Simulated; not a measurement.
# Yb2Cu2P2F2, LDA +U: a self-consistent calculation at fixed positions

Program: an electronic-structure code (development build), plane waves with its own PAW datasets. The cell is a known structure type with other elements put in, at an estimated volume. It was generated, and needn't be a real material.

## Input

Lengths are in Å, energies in eV and positions fractional. Keys for the starting density, mixing and convergence are left out.

```yaml
crystal:
  lattice:
    - [3.799614, 0.0, 0.0]
    - [0.0, 3.799614, 0.0]
    - [0.0, 0.0, 8.44058]
  atoms:
    - { symbol: Yb, position: [0.5, 0.0, 0.16119], spin: 1.0 }
    - { symbol: Yb, position: [0.0, 0.5, 0.83881], spin: 1.0 }
    - { symbol: Cu, position: [0.0, 0.0, 0.5], spin: 1.0 }
    - { symbol: Cu, position: [0.5, 0.5, 0.5], spin: 1.0 }
    - { symbol: P, position: [0.0, 0.5, 0.3411] }
    - { symbol: P, position: [0.5, 0.0, 0.6589] }
    - { symbol: F, position: [0.0, 0.0, 0.0] }
    - { symbol: F, position: [0.5, 0.5, 0.0] }
kpoints:
  mp_grid: { grid: [5, 5, 2], shift: [0.0, 0.0, 0.5] }
magnetization:
  spin_polarized: true
scf:
  occupations: { method: fermi_dirac }
hamiltonian:
  pseudopotentials: { kind: paw }
  xc: lda
  hubbard:
    projectors: all-electron-ortho-atomic
    sites:
      - { species: Cu, l: d, u_eff: 3.73 }
      - { species: Yb, l: f, u_eff: 4.05 }
    double_counting: amf
basis:
  ecutwfc: 420
```

## Result

- Free energy: -43281.7407 eV per cell, -5410.2176 eV per atom (its zero depends on the PAW datasets)
- Energy extrapolated to zero smearing: -43281.6435 eV per cell
- Valence electrons: 110
- k-points at the start of the run: 6
- Spin: collinear
- Total spin moment of the cell: about 1.0 μB

Electrons near each atom are the smooth valence density's integral over a sphere (radii in Å: Yb 1.40, Cu 1.40, P 1.39, F 0.96). The spheres may overlap, only waves up to 11 Å⁻¹ are summed, and the values aren't ionic charges. The spin moments are the program's own, from other spheres that don't overlap.

| Atom | Electrons | Spin moment, μB |
|---|---|---|
| Yb 1 | 21.97 | 0.49 |
| Yb 2 | 21.97 | 0.49 |
| Cu 3 | 19.02 | 0.01 |
| Cu 4 | 19.02 | 0.01 |
| P 5 | 4.70 | 0.01 |
| P 6 | 4.70 | 0.01 |
| F 7 | 6.73 | 0.00 |
| F 8 | 6.73 | 0.00 |

Long-wave Fourier components of the smooth valence density, as its integral over the cell times exp(-iG·r), in electrons:

| h k l | d, Å | Re | Im |
|---|---|---|---|
| 0 0 1 | 8.441 | -4.00 | 0.00 |
| 0 0 2 | 4.220 | 25.6 | 0.00 |
| 0 1 1 | 3.465 | 0.00 | -26.0 |
| 0 1 -1 | 3.465 | 0.00 | 26.0 |
| 1 0 1 | 3.465 | 0.00 | 26.0 |
| 1 0 -1 | 3.465 | 0.00 | -26.0 |
| 0 1 2 | 2.824 | 0.00 | -31.1 |
| 0 1 -2 | 2.824 | 0.00 | 31.1 |
| 1 0 2 | 2.824 | 0.00 | 31.1 |
| 1 0 -2 | 2.824 | 0.00 | -31.1 |
| 0 0 3 | 2.813 | -46.1 | 0.00 |
| 1 1 0 | 2.687 | 4.51 | 0.00 |
| 1 -1 0 | 2.687 | 4.51 | 0.00 |
| 1 1 1 | 2.560 | -31.4 | 0.00 |

This state isn't known to be the ground state.
